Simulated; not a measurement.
# Yb2Te2, PBE +U: a self-consistent calculation at fixed positions

Program: an electronic-structure code (development build), plane waves with its own PAW datasets. The cell is strained, with displaced atoms. It was generated, and needn't be a real material.

## Input

Lengths are in Å, energies in eV and positions fractional. Keys for the starting density, mixing and convergence are left out.

```yaml
crystal:
  lattice:
    - [-3.232788, -0.100588, 3.152947]
    - [3.323278, 0.023762, 3.243437]
    - [0.12435, 6.382355, -0.076826]
  atoms:
    - { symbol: Yb, position: [0.956551, 0.996682, 0.980548] }
    - { symbol: Yb, position: [0.469518, 0.495511, 0.485082] }
    - { symbol: Te, position: [0.99043, 0.939044, 0.472728] }
    - { symbol: Te, position: [0.559541, 0.461293, 0.014604] }
kpoints:
  mp_grid: { grid: [4, 4, 3], shift: [0.0, 0.0, 0.0] }
magnetization:
  spin_polarized: false
scf:
  occupations: { method: tetrahedron }
hamiltonian:
  pseudopotentials: { kind: paw }
  xc: pbe
  hubbard:
    projectors: all-electron-ortho-atomic
    sites: [{ species: Yb, l: f, u: 4.18, j: 0.99 }]
basis:
  ecutwfc: 420
```

## Result

- Free energy: -41555.2299 eV per cell, -10388.8075 eV per atom (its zero depends on the PAW datasets)
- Valence electrons: 80
- k-points at the start of the run: 26
- Spin: not polarised

Electrons near each atom are the smooth valence density's integral over a sphere (radii in Å: Yb 1.40, Te 1.40). The spheres may overlap, only waves up to 11 Å⁻¹ are summed, and the values aren't ionic charges.

| Atom | Electrons |
|---|---|
| Yb 1 | 22.08 |
| Yb 2 | 22.05 |
| Te 3 | 14.24 |
| Te 4 | 14.27 |

Eigenvalues of the Hubbard occupation matrices (for one spin):

- Yb 1 4f: 0.99 0.99 0.99 1.00 1.00 1.00 1.00
- Yb 2 4f: 0.99 0.99 0.99 1.00 1.00 1.00 1.00

Long-wave Fourier components of the smooth valence density, as the integral over the cell of the density times exp(-iG·r), in electrons:

| h k l | d, Å | Re | Im |
|---|---|---|---|
| 0 0 1 | 6.377 | 0.09 | -3.09 |
| 0 1 0 | 4.642 | -0.55 | 1.54 |
| 1 0 0 | 4.511 | 0.48 | 6.90 |
| 0 1 1 | 3.770 | 16.0 | -2.78 |
| 1 0 -1 | 3.762 | 14.7 | 9.01 |
| 0 1 -1 | 3.736 | 15.2 | -9.15 |
| 1 0 1 | 3.608 | 13.8 | 14.6 |
| 1 -1 0 | 3.275 | 51.8 | -1.96 |
| 1 1 0 | 3.196 | 51.9 | 11.7 |
| 0 0 2 | 3.189 | 52.5 | 8.85 |
| 1 -1 -1 | 2.961 | -0.26 | 0.74 |
| 1 1 -1 | 2.886 | 0.23 | -2.05 |
| 1 -1 1 | 2.868 | -2.67 | -2.72 |
| 1 1 1 | 2.830 | 0.84 | -5.57 |

This state isn't known to be the ground state.
